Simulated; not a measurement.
# P2Cu2Th, a composed functional: a self-consistent calculation at fixed positions

Program: an electronic-structure code (development build), plane waves with its own PAW datasets. The cell is a crystal's, with a point defect. It was generated, and needn't be a real material.

## Input

Lengths are in Å, energies in eV and positions fractional. Keys for the starting density, mixing and convergence are left out.

```yaml
crystal:
  lattice:
    - [1.931495, 3.363611, 0.05176]
    - [-2.082618, 3.450862, 0.099116]
    - [-0.076053, 0.139897, 6.506609]
  atoms:
    - { symbol: P, position: [0.36239, 0.307515, 0.283262] }
    - { symbol: Cu, position: [0.74273, 0.64606, 0.72616] }
    - { symbol: P, position: [0.291613, 0.284565, 0.660126] }
    - { symbol: Cu, position: [0.715473, 0.698476, 0.350323] }
    - { symbol: Th, position: [0.973439, 0.048164, 0.970738] }
kpoints:
  mp_grid: { grid: [5, 5, 3], shift: [0.0, 0.0, 0.5] }
magnetization:
  spin_polarized: true
scf:
  occupations: { method: fermi_dirac }
hamiltonian:
  pseudopotentials: { kind: paw }
  xc: { exchange: { rpbe: 0.8, rpw86: 0.2 }, correlation: pbe }
basis:
  ecutwfc: 420
```

## Result

- Free energy: -28059.8600 eV per cell, -5611.9720 eV per atom (its zero depends on the PAW datasets)
- Energy extrapolated to zero smearing: -28059.8367 eV per cell
- Valence electrons: 60
- k-points at the start of the run: 38
- Spin: collinear, with every site's spin moment under 0.01 μB

Electrons near each atom are the smooth valence density's integral over a sphere (radii in Å: P 1.39, Cu 1.40, Th 1.40). The spheres may overlap, only waves up to 11 Å⁻¹ are summed, and the values aren't ionic charges.

| Atom | Electrons |
|---|---|
| P 1 | 4.82 |
| Cu 2 | 19.36 |
| P 3 | 5.12 |
| Cu 4 | 18.80 |
| Th 5 | 8.69 |

Long-wave Fourier components of the smooth valence density, as its integral over the cell times exp(-iG·r), in electrons:

| h k l | d, Å | Re | Im |
|---|---|---|---|
| 0 0 1 | 6.501 | -7.09 | 4.35 |
| 0 1 0 | 3.522 | -10.9 | 20.9 |
| 1 1 0 | 3.402 | -23.2 | -15.4 |
| 1 0 0 | 3.392 | -1.28 | 27.2 |
| 0 0 2 | 3.250 | -17.8 | 10.5 |
| 0 1 1 | 3.152 | 8.19 | -14.0 |
| 1 1 1 | 3.069 | 18.2 | 3.78 |
| 0 1 -1 | 3.044 | 8.21 | -5.68 |
| 1 0 1 | 3.010 | 3.23 | -5.32 |
| 1 0 -1 | 3.004 | 8.88 | -12.1 |
| 1 1 -1 | 2.963 | 9.31 | 5.26 |
| 0 1 2 | 2.440 | 2.28 | -13.7 |
| 1 1 2 | 2.402 | 19.8 | 2.44 |
| 1 0 2 | 2.350 | -4.91 | -16.4 |

This state isn't known to be the ground state.
